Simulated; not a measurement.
# PrCd, PBE: a self-consistent calculation at fixed positions

Program: an electronic-structure code (development build), plane waves with its own PAW datasets. The cell is a known structure type with other elements put in, then strained and with its atoms displaced. It was generated, and needn't be a real material.

## Input

Lengths are in Å, energies in eV and positions fractional. Keys for the starting density, mixing and convergence are left out.

```yaml
crystal:
  lattice:
    - [3.799631, 0.009687, -0.050754]
    - [0.009687, 3.718963, 0.065531]
    - [-0.050754, 0.065531, 3.721324]
  atoms:
    - { symbol: Pr, position: [0.515941, 0.506392, 0.471327] }
    - { symbol: Cd, position: [0.99721, 0.973197, 0.979119] }
kpoints:
  mp_grid: { grid: [5, 5, 5], shift: [0.5, 0.0, 0.0] }
magnetization:
  spin_polarized: false
scf:
  occupations: { method: fermi_dirac }
  lower_state_search: "off"
hamiltonian:
  pseudopotentials: { kind: paw }
  xc: pbe
basis:
  ecutwfc: 420
```

## Result

- Free energy: -15188.8422 eV per cell, -7594.4211 eV per atom (its zero depends on the PAW datasets)
- Energy extrapolated to zero smearing: -15188.5987 eV per cell
- Valence electrons: 33
- k-points at the start of the run: 63
- Spin: not polarised

Electrons near each atom are the smooth valence density's integral over a sphere (radii in Å: Pr 1.40, Cd 1.40). The spheres may overlap, only waves up to 11 Å⁻¹ are summed, and the values aren't ionic charges.

| Atom | Electrons |
|---|---|
| Pr 1 | 10.45 |
| Cd 2 | 18.88 |

Long-wave Fourier components of the smooth valence density, as its integral over the cell times exp(-iG·r), in electrons:

| h k l | d, Å | Re | Im |
|---|---|---|---|
| 1 0 0 | 3.799 | 8.07 | 1.02 |
| 0 0 1 | 3.719 | 8.03 | 0.70 |
| 0 1 0 | 3.717 | 7.83 | 2.87 |
| 1 0 -1 | 2.694 | 16.9 | -2.71 |
| 0 1 1 | 2.677 | 16.4 | 4.30 |
| 1 1 0 | 2.665 | 16.7 | 1.63 |
| 1 -1 0 | 2.649 | 16.7 | -2.11 |
| 1 0 1 | 2.622 | 16.5 | 2.16 |
| 0 1 -1 | 2.584 | 16.3 | -0.52 |
| 1 -1 -1 | 2.204 | 6.68 | -2.08 |
| 1 1 1 | 2.172 | 6.44 | 3.02 |
| 1 1 -1 | 2.159 | 7.07 | 1.53 |
| 1 -1 1 | 2.114 | 6.87 | -0.55 |
| 2 0 0 | 1.899 | 10.6 | -0.11 |

This state isn't known to be the ground state.
